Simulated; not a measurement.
# Pb6Ce2, PBE: a self-consistent calculation at fixed positions

Program: an electronic-structure code (development build), plane waves with its own PAW datasets. The cell matches entry 1525520 of the Crystallography Open Database, at 1.049 times its volume per atom.

## Input

Lengths are in Å, energies in eV and positions fractional. Keys for the starting density, mixing and convergence are left out.

```yaml
crystal:
  lattice:
    - [4.95296873, 0.0, 0.0]
    - [0.0, 9.90593747, 0.0]
    - [0.0, 0.0, 4.95296873]
  atoms:
    - { symbol: Pb, position: [0.0, 0.25, 0.5] }
    - { symbol: Pb, position: [0.0, 0.75, 0.5] }
    - { symbol: Pb, position: [0.5, 0.0, 0.5] }
    - { symbol: Pb, position: [0.5, 0.5, 0.5] }
    - { symbol: Pb, position: [0.5, 0.25, 0.0] }
    - { symbol: Pb, position: [0.5, 0.75, 0.0] }
    - { symbol: Ce, position: [0.0, 0.0, 0.0], spin: 1.0 }
    - { symbol: Ce, position: [0.0, 0.5, 0.0], spin: -1.0 }
kpoints:
  mp_grid: { grid: [4, 2, 4], shift: [0.0, 0.0, 0.0] }
magnetization:
  spin_polarized: true
scf:
  occupations: { method: fermi_dirac }
hamiltonian:
  pseudopotentials: { kind: paw }
  xc: pbe
basis:
  ecutwfc: 420
```

## Result

- Free energy: -84592.6239 eV per cell, -10574.0780 eV per atom (its zero depends on the PAW datasets)
- Energy extrapolated to zero smearing: -84592.3981 eV per cell
- Valence electrons: 108
- k-points at the start of the run: 12
- Spin: collinear
- Total spin moment of the cell: about 0.0 μB

Electrons near each atom are the smooth valence density's integral over a sphere (radii in Å: Pb 1.40, Ce 1.40). The spheres may overlap, only waves up to 11 Å⁻¹ are summed, and the values aren't ionic charges. The spin moments are the program's own, from other spheres that don't overlap.

| Atom | Electrons | Spin moment, μB |
|---|---|---|
| Pb 1 | 12.03 | 0.00 |
| Pb 2 | 12.03 | 0.00 |
| Pb 3 | 12.03 | 0.02 |
| Pb 4 | 12.03 | -0.02 |
| Pb 5 | 12.03 | 0.00 |
| Pb 6 | 12.03 | 0.00 |
| Ce 7 | 9.30 | 0.90 |
| Ce 8 | 9.30 | -0.90 |

Long-wave Fourier components of the smooth valence density, as its integral over the cell times exp(-iG·r), in electrons:

| h k l | d, Å | Re | Im |
|---|---|---|---|
| 0 2 0 | 4.953 | -5.41 | 0.00 |
| 0 0 1 | 4.953 | -5.41 | 0.00 |
| 1 0 0 | 4.953 | -5.41 | 0.00 |
| 0 2 1 | 3.502 | -5.97 | 0.00 |
| 0 2 -1 | 3.502 | -5.97 | 0.00 |
| 1 2 0 | 3.502 | -5.97 | 0.00 |
| 1 -2 0 | 3.502 | -5.97 | 0.00 |
| 1 0 1 | 3.502 | -5.97 | 0.00 |
| 1 0 -1 | 3.502 | -5.97 | 0.00 |
| 1 2 1 | 2.860 | 50.8 | 0.00 |
| 1 2 -1 | 2.860 | 50.8 | 0.00 |
| 1 -2 1 | 2.860 | 50.8 | 0.00 |
| 1 -2 -1 | 2.860 | 50.8 | 0.00 |
| 0 4 0 | 2.477 | 41.7 | 0.00 |

This state isn't known to be the ground state. An open f shell has many self-consistent states, and a run often ends in a higher one.
